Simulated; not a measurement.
# Cu4Si2Mg2S8, PBE: a self-consistent calculation at fixed positions

Program: an electronic-structure code (development build), plane waves with its own PAW datasets. The cell is strained, with displaced atoms. It was generated, and needn't be a real material.

## Input

Lengths are in Å, energies in eV and positions fractional. Keys for the starting density, mixing and convergence are left out.

```yaml
crystal:
  lattice:
    - [7.468616, 0.026643, -0.086776]
    - [0.022715, 6.15538, 0.010669]
    - [-0.070896, 0.010224, 6.143112]
  atoms:
    - { symbol: Cu, position: [0.234564, 0.175374, 0.505726], spin: 1.0 }
    - { symbol: Cu, position: [0.254067, 0.8272, 0.981591], spin: 1.0 }
    - { symbol: Cu, position: [0.754009, 0.182992, 0.517712], spin: 1.0 }
    - { symbol: Cu, position: [0.73025, 0.808846, 0.983169], spin: 1.0 }
    - { symbol: Si, position: [0.996818, 0.308359, 0.000881] }
    - { symbol: Si, position: [0.514559, 0.670643, 0.495955] }
    - { symbol: Mg, position: [0.004285, 0.66281, 0.495626] }
    - { symbol: Mg, position: [0.500471, 0.326142, 0.020332] }
    - { symbol: S, position: [0.223672, 0.165617, 0.116949] }
    - { symbol: S, position: [0.255749, 0.823479, 0.60314] }
    - { symbol: S, position: [0.763255, 0.191756, 0.117774] }
    - { symbol: S, position: [0.71899, 0.834682, 0.623358] }
    - { symbol: S, position: [0.999944, 0.297852, 0.678624] }
    - { symbol: S, position: [0.491803, 0.683654, 0.184076] }
    - { symbol: S, position: [0.014756, 0.6196, 0.134407] }
    - { symbol: S, position: [0.498162, 0.340601, 0.614029] }
kpoints:
  mp_grid: { grid: [3, 3, 3], shift: [0.0, 0.5, 0.5] }
magnetization:
  spin_polarized: true
scf:
  occupations: { method: cold, width: 0.0123 }
hamiltonian:
  pseudopotentials: { kind: paw }
  xc: pbe
basis:
  ecutwfc: 420
```

## Result

- Free energy: -38845.0679 eV per cell, -2427.8167 eV per atom (its zero depends on the PAW datasets)
- Energy extrapolated to zero smearing: -38845.0679 eV per cell
- Valence electrons: 152
- k-points at the start of the run: 14
- Spin: collinear, with every site's spin moment under 0.01 μB

Electrons near each atom are the smooth valence density's integral over a sphere (radii in Å: Cu 1.40, Si 1.40, Mg 1.40, S 1.32). The spheres may overlap, only waves up to 11 Å⁻¹ are summed, and the values aren't ionic charges.

| Atom | Electrons |
|---|---|
| Cu 1 | 18.85 |
| Cu 2 | 18.70 |
| Cu 3 | 18.88 |
| Cu 4 | 18.56 |
| Si 5 | 4.72 |
| Si 6 | 4.52 |
| Mg 7 | 9.36 |
| Mg 8 | 9.32 |
| S 9 | 5.70 |
| S 10 | 5.60 |
| S 11 | 5.67 |
| S 12 | 5.74 |
| S 13 | 5.81 |
| S 14 | 5.77 |
| S 15 | 5.61 |
| S 16 | 5.59 |

Long-wave Fourier components of the smooth valence density, as its integral over the cell times exp(-iG·r), in electrons:

| h k l | d, Å | Re | Im |
|---|---|---|---|
| 1 0 0 | 7.467 | -0.38 | -0.82 |
| 0 1 0 | 6.155 | 17.9 | -1.42 |
| 0 0 1 | 6.142 | -0.91 | 4.31 |
| 1 0 -1 | 4.798 | -10.6 | -0.92 |
| 1 1 0 | 4.767 | 0.19 | 0.31 |
| 1 -1 0 | 4.733 | -1.49 | -5.39 |
| 1 0 1 | 4.690 | -14.4 | 1.25 |
| 0 1 1 | 4.355 | -0.64 | 43.1 |
| 0 1 -1 | 4.340 | -0.55 | 34.0 |
| 1 1 -1 | 3.788 | 1.30 | -2.57 |
| 1 -1 -1 | 3.781 | 5.60 | 0.11 |
| 1 1 1 | 3.744 | 2.61 | -1.77 |
| 2 0 0 | 3.733 | -43.7 | -8.02 |
| 1 -1 1 | 3.718 | 2.05 | -0.91 |

This state isn't known to be the ground state.
